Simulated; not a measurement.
# SrHGeBZn2C2O6, PBE: a self-consistent calculation at fixed positions

Program: an electronic-structure code (development build), plane waves with its own PAW datasets. The cell is a stack of two films. It was generated, and needn't be a real material.

## Input

Lengths are in Å, energies in eV and positions fractional. Keys for the starting density, mixing and convergence are left out.

```yaml
crystal:
  lattice:
    - [4.388441, 0.013212, -0.026175]
    - [2.211059, 5.646415, -0.120179]
    - [-0.046757, -0.150082, 7.876475]
  atoms:
    - { symbol: Sr, position: [0.443448, 0.500919, 0.041245] }
    - { symbol: H, position: [0.614463, 0.233748, 0.244253] }
    - { symbol: Ge, position: [0.864833, 0.679589, 0.317608] }
    - { symbol: B, position: [0.737001, 0.982579, 0.130508] }
    - { symbol: Zn, position: [0.40844, 0.081438, 0.74133] }
    - { symbol: Zn, position: [0.127787, 0.708752, 0.476098] }
    - { symbol: C, position: [0.062208, 0.786438, 0.862346] }
    - { symbol: C, position: [0.761805, 0.404753, 0.629755] }
    - { symbol: O, position: [0.35837, 0.950577, 0.505031] }
    - { symbol: O, position: [0.318153, 0.799486, 0.873646] }
    - { symbol: O, position: [0.91703, 0.855303, 0.708297] }
    - { symbol: O, position: [0.884909, 0.464853, 0.470762] }
    - { symbol: O, position: [0.490838, 0.370555, 0.620693] }
    - { symbol: O, position: [0.864489, 0.369857, 0.756198] }
kpoints:
  mp_grid: { grid: [5, 3, 3], shift: [0.0, 0.5, 0.5] }
magnetization:
  spin_polarized: false
scf:
  occupations: { method: fermi_dirac }
  lower_state_search: "off"
hamiltonian:
  pseudopotentials: { kind: paw }
  xc: pbe
basis:
  ecutwfc: 420
```

## Result

- Free energy: -18538.4612 eV per cell, -1324.1758 eV per atom (its zero depends on the PAW datasets)
- Energy extrapolated to zero smearing: -18538.3729 eV per cell
- Valence electrons: 96
- k-points at the start of the run: 23
- Spin: not polarised

Electrons near each atom are the smooth valence density's integral over a sphere (radii in Å: Sr 1.40, H 0.66, Ge 1.40, B 1.15, Zn 1.40, C 1.06, O 0.95). The spheres may overlap, only waves up to 11 Å⁻¹ are summed, and the values aren't ionic charges.

| Atom | Electrons |
|---|---|
| Sr 1 | 8.20 |
| H 2 | 0.60 |
| Ge 3 | 14.28 |
| B 4 | 2.20 |
| Zn 5 | 11.15 |
| Zn 6 | 12.48 |
| C 7 | 5.44 |
| C 8 | 6.39 |
| O 9 | 5.49 |
| O 10 | 6.17 |
| O 11 | 5.84 |
| O 12 | 5.82 |
| O 13 | 5.95 |
| O 14 | 6.28 |

Long-wave Fourier components of the smooth valence density, as its integral over the cell times exp(-iG·r), in electrons:

| h k l | d, Å | Re | Im |
|---|---|---|---|
| 0 0 1 | 7.872 | -20.0 | 16.3 |
| 0 1 0 | 5.637 | -8.27 | 19.1 |
| 0 1 -1 | 4.668 | -9.12 | -17.4 |
| 0 1 1 | 4.503 | 16.4 | 6.10 |
| 1 1 0 | 4.097 | -3.09 | 6.95 |
| 1 0 0 | 4.082 | 3.27 | -1.13 |
| 0 0 2 | 3.936 | -3.22 | 4.74 |
| 1 1 -1 | 3.672 | 3.73 | -7.21 |
| 1 0 1 | 3.628 | -2.57 | -11.4 |
| 1 0 -1 | 3.619 | -21.2 | 7.28 |
| 1 1 1 | 3.598 | 15.7 | 5.08 |
| 0 1 -2 | 3.286 | 7.90 | 7.58 |
| 0 1 2 | 3.171 | -28.5 | 6.91 |
| 1 1 -2 | 2.874 | 12.3 | 6.72 |

This state isn't known to be the ground state.
